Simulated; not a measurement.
# Sr2Se2O6, PBE: a self-consistent calculation at fixed positions

Program: an electronic-structure code (development build), plane waves with its own PAW datasets. The cell matches entry 2213989 of the Crystallography Open Database, at 0.995 times its volume per atom.

## Input

Lengths are in Å, energies in eV and positions fractional. Keys for the starting density, mixing and convergence are left out.

```yaml
crystal:
  lattice:
    - [6.558848, 0.0, 0.0]
    - [0.0, 5.465441, 0.0]
    - [-1.331336, 0.0, 4.243356]
  atoms:
    - { symbol: Sr, position: [0.7016, 0.25, 0.3473] }
    - { symbol: Sr, position: [0.2984, 0.75, 0.6527] }
    - { symbol: Se, position: [0.1566, 0.25, 0.0639] }
    - { symbol: Se, position: [0.8434, 0.75, 0.9361] }
    - { symbol: O, position: [0.1081, 0.25, 0.6735] }
    - { symbol: O, position: [0.8919, 0.75, 0.3265] }
    - { symbol: O, position: [0.3287, 0.4855, 0.1743] }
    - { symbol: O, position: [0.6713, 0.9855, 0.8257] }
    - { symbol: O, position: [0.6713, 0.5145, 0.8257] }
    - { symbol: O, position: [0.3287, 0.0145, 0.1743] }
kpoints:
  mp_grid: { grid: [3, 4, 4], shift: [0.0, 0.0, 0.5] }
magnetization:
  spin_polarized: false
scf:
  occupations: { method: fermi_dirac }
  lower_state_search: "off"
hamiltonian:
  pseudopotentials: { kind: paw }
  xc: pbe
basis:
  ecutwfc: 420
```

## Result

- Free energy: -21435.0676 eV per cell, -2143.5068 eV per atom (its zero depends on the PAW datasets)
- Energy extrapolated to zero smearing: -21435.0676 eV per cell
- Valence electrons: 88
- k-points at the start of the run: 18
- Spin: not polarised

Electrons near each atom are the smooth valence density's integral over a sphere (radii in Å: Sr 1.40, Se 1.40, O 0.95). The spheres may overlap, only waves up to 11 Å⁻¹ are summed, and the values aren't ionic charges.

| Atom | Electrons |
|---|---|
| Sr 1 | 8.00 |
| Sr 2 | 8.00 |
| Se 3 | 17.12 |
| Se 4 | 17.12 |
| O 5 | 5.79 |
| O 6 | 5.79 |
| O 7 | 5.79 |
| O 8 | 5.79 |
| O 9 | 5.79 |
| O 10 | 5.79 |

Long-wave Fourier components of the smooth valence density, as its integral over the cell times exp(-iG·r), in electrons:

| h k l | d, Å | Re | Im |
|---|---|---|---|
| 1 0 0 | 6.258 | 9.03 | 0.00 |
| 0 0 1 | 4.243 | 20.6 | 0.00 |
| 1 0 -1 | 4.134 | 15.5 | 0.00 |
| 1 1 0 | 4.117 | -16.9 | 0.00 |
| 1 -1 0 | 4.117 | 16.9 | 0.00 |
| 0 1 1 | 3.352 | -10.5 | 0.00 |
| 0 1 -1 | 3.352 | 10.5 | 0.00 |
| 1 1 -1 | 3.297 | -25.6 | 0.00 |
| 1 -1 -1 | 3.297 | 25.6 | 0.00 |
| 2 0 0 | 3.129 | -24.4 | 0.00 |
| 1 0 1 | 3.107 | -3.42 | 0.00 |
| 2 0 -1 | 2.980 | -17.5 | 0.00 |
| 0 2 0 | 2.733 | -20.2 | 0.00 |
| 2 1 0 | 2.716 | -30.0 | 0.00 |

This state isn't known to be the ground state.
